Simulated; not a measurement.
# Au2Ta, PBE: a self-consistent calculation at fixed positions

Program: an electronic-structure code (development build), plane waves with its own PAW datasets. The cell is a known structure type with other elements put in, then strained and with its atoms displaced. It was generated, and needn't be a real material.

## Input

Lengths are in Å, energies in eV and positions fractional. Keys for the starting density, mixing and convergence are left out.

```yaml
crystal:
  lattice:
    - [-0.063443, -0.065817, 3.960085]
    - [3.135124, 0.089085, -0.048478]
    - [1.728435, 4.517039, -2.077192]
  atoms:
    - { symbol: Au, position: [0.321775, 0.738885, 0.670486] }
    - { symbol: Au, position: [0.627494, 0.321311, 0.328132] }
    - { symbol: Ta, position: [0.950782, 0.995798, 0.985404] }
kpoints:
  mp_grid: { grid: [5, 6, 4], shift: [0.0, 0.5, 0.5] }
magnetization:
  spin_polarized: false
scf:
  occupations: { method: cold, width: 0.0287 }
  lower_state_search: "off"
hamiltonian:
  pseudopotentials: { kind: paw }
  xc: pbe
basis:
  ecutwfc: 420
```

## Result

- Free energy: -36230.6695 eV per cell, -12076.8898 eV per atom (its zero depends on the PAW datasets)
- Energy extrapolated to zero smearing: -36230.6692 eV per cell
- Valence electrons: 51
- k-points at the start of the run: 60
- Spin: not polarised

Electrons near each atom are the smooth valence density's integral over a sphere (radii in Å: Au 1.40, Ta 1.40). The spheres may overlap, only waves up to 11 Å⁻¹ are summed, and the values aren't ionic charges.

| Atom | Electrons |
|---|---|
| Au 1 | 17.97 |
| Au 2 | 17.93 |
| Ta 3 | 10.98 |

Long-wave Fourier components of the smooth valence density, as its integral over the cell times exp(-iG·r), in electrons:

| h k l | d, Å | Re | Im |
|---|---|---|---|
| 0 0 1 | 4.432 | -5.10 | 0.79 |
| 1 0 -1 | 3.657 | -4.23 | -0.16 |
| 1 0 0 | 3.572 | -7.71 | -0.03 |
| 0 1 1 | 3.006 | -10.4 | 3.93 |
| 0 1 0 | 2.900 | 0.43 | 1.26 |
| 1 -1 -1 | 2.492 | 22.6 | 7.29 |
| 1 1 0 | 2.420 | 21.8 | 1.03 |
| 1 0 -2 | 2.405 | 23.0 | 3.37 |
| 1 0 1 | 2.333 | 21.6 | 4.64 |
| 1 -1 -2 | 2.235 | -0.29 | -1.17 |
| 0 0 2 | 2.216 | -4.95 | 0.72 |
| 0 1 2 | 2.212 | 19.3 | -1.94 |
| 1 1 1 | 2.146 | 1.30 | 1.68 |
| 1 -1 0 | 2.114 | -5.62 | -2.30 |

This state isn't known to be the ground state.
